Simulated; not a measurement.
# Ge2Yb2, PBE: a self-consistent calculation at fixed positions

Program: an electronic-structure code (development build), plane waves with its own PAW datasets. The cell is a known structure type with other elements put in, then strained and with its atoms displaced. It was generated, and needn't be a real material.

## Input

Lengths are in Å, energies in eV and positions fractional. Keys for the starting density, mixing and convergence are left out.

```yaml
crystal:
  lattice:
    - [4.585031, -0.037394, 0.004989]
    - [-0.037394, 4.595843, 0.013675]
    - [0.004426, 0.012131, 4.069145]
  atoms:
    - { symbol: Ge, position: [0.997478, 0.00423, 0.9962] }
    - { symbol: Ge, position: [0.492424, 0.497435, 0.990844] }
    - { symbol: Yb, position: [0.012723, 0.518825, 0.497487] }
    - { symbol: Yb, position: [0.499127, 0.999967, 0.489057] }
kpoints:
  mp_grid: { grid: [4, 4, 5], shift: [0.0, 0.5, 0.5] }
magnetization:
  spin_polarized: false
scf:
  occupations: { method: fermi_dirac }
  lower_state_search: "off"
hamiltonian:
  pseudopotentials: { kind: paw }
  xc: pbe
basis:
  ecutwfc: 420
```

## Result

- Free energy: -36182.3402 eV per cell, -9045.5851 eV per atom (its zero depends on the PAW datasets)
- Energy extrapolated to zero smearing: -36182.2585 eV per cell
- Valence electrons: 76
- k-points at the start of the run: 40
- Spin: not polarised

Electrons near each atom are the smooth valence density's integral over a sphere (radii in Å: Ge 1.40, Yb 1.40). The spheres may overlap, only waves up to 11 Å⁻¹ are summed, and the values aren't ionic charges.

| Atom | Electrons |
|---|---|
| Ge 1 | 12.92 |
| Ge 2 | 12.93 |
| Yb 3 | 22.15 |
| Yb 4 | 22.15 |

Long-wave Fourier components of the smooth valence density, as its integral over the cell times exp(-iG·r), in electrons:

| h k l | d, Å | Re | Im |
|---|---|---|---|
| 0 1 0 | 4.595 | 0.14 | 1.86 |
| 1 0 0 | 4.585 | -0.05 | -2.08 |
| 0 0 1 | 4.069 | -15.6 | -0.70 |
| 1 -1 0 | 3.272 | -14.1 | 0.00 |
| 1 1 0 | 3.219 | -13.6 | 3.82 |
| 0 1 1 | 3.055 | -0.02 | -3.59 |
| 1 0 1 | 3.047 | 0.04 | 1.66 |
| 1 0 -1 | 3.040 | 0.04 | 0.56 |
| 0 1 -1 | 3.037 | -0.11 | -1.17 |
| 1 -1 -1 | 2.553 | 46.9 | -0.67 |
| 1 -1 1 | 2.547 | 46.7 | 3.23 |
| 1 1 1 | 2.532 | 46.3 | -0.41 |
| 1 1 -1 | 2.518 | 46.1 | -4.27 |
| 0 2 0 | 2.298 | 43.1 | -3.35 |

This state isn't known to be the ground state.
